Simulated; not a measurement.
# Sn2F6, PBE: a self-consistent calculation at fixed positions

Program: an electronic-structure code (development build), plane waves with its own PAW datasets. The cell is strained, with displaced atoms. It was generated, and needn't be a real material.

## Input

Lengths are in Å, energies in eV and positions fractional. Keys for the starting density, mixing and convergence are left out.

```yaml
crystal:
  lattice:
    - [0.094022, 4.03439, 4.006739]
    - [4.189824, -0.100812, 4.201573]
    - [4.116421, 4.155821, -0.027409]
  atoms:
    - { symbol: Sn, position: [0.959664, 0.983724, 0.0721] }
    - { symbol: Sn, position: [0.467364, 0.533897, 0.48453] }
    - { symbol: F, position: [0.702613, 0.308624, 0.25025] }
    - { symbol: F, position: [0.291528, 0.693255, 0.300094] }
    - { symbol: F, position: [0.228562, 0.735351, 0.727636] }
    - { symbol: F, position: [0.753907, 0.239097, 0.732988] }
    - { symbol: F, position: [0.262148, 0.278609, 0.749108] }
    - { symbol: F, position: [0.711958, 0.760338, 0.299837] }
kpoints:
  mp_grid: { grid: [4, 4, 4], shift: [0.0, 0.5, 0.0] }
magnetization:
  spin_polarized: false
scf:
  occupations: { method: fermi_dirac }
  lower_state_search: "off"
hamiltonian:
  pseudopotentials: { kind: paw }
  xc: pbe
basis:
  ecutwfc: 420
```

## Result

- Free energy: -16893.9143 eV per cell, -2111.7393 eV per atom (its zero depends on the PAW datasets)
- Energy extrapolated to zero smearing: -16893.9143 eV per cell
- Valence electrons: 70
- k-points at the start of the run: 32
- Spin: not polarised

Electrons near each atom are the smooth valence density's integral over a sphere (radii in Å: Sn 1.40, F 0.96). The spheres may overlap, only waves up to 11 Å⁻¹ are summed, and the values aren't ionic charges.

| Atom | Electrons |
|---|---|
| Sn 1 | 12.28 |
| Sn 2 | 15.12 |
| F 3 | 6.82 |
| F 4 | 7.24 |
| F 5 | 6.81 |
| F 6 | 6.68 |
| F 7 | 6.76 |
| F 8 | 6.84 |

Long-wave Fourier components of the smooth valence density, as its integral over the cell times exp(-iG·r), in electrons:

| h k l | d, Å | Re | Im |
|---|---|---|---|
| 0 1 0 | 4.902 | -5.13 | 3.29 |
| 0 0 1 | 4.786 | -6.47 | -4.90 |
| 1 1 1 | 4.746 | -5.72 | -2.17 |
| 1 0 0 | 4.602 | -4.44 | 0.24 |
| 1 0 1 | 4.141 | 32.1 | 6.34 |
| 1 1 0 | 4.111 | 31.7 | 5.67 |
| 0 1 1 | 4.104 | 31.5 | -5.72 |
| 0 1 -1 | 2.999 | 4.59 | -3.94 |
| 1 2 1 | 2.966 | 6.53 | 4.28 |
| 1 1 2 | 2.925 | 4.55 | -7.30 |
| 1 -1 0 | 2.905 | 6.06 | 6.56 |
| 1 0 -1 | 2.846 | 3.94 | 1.54 |
| 2 1 1 | 2.842 | 4.53 | 10.1 |
| 1 2 0 | 2.545 | -3.18 | 4.03 |

This state isn't known to be the ground state.
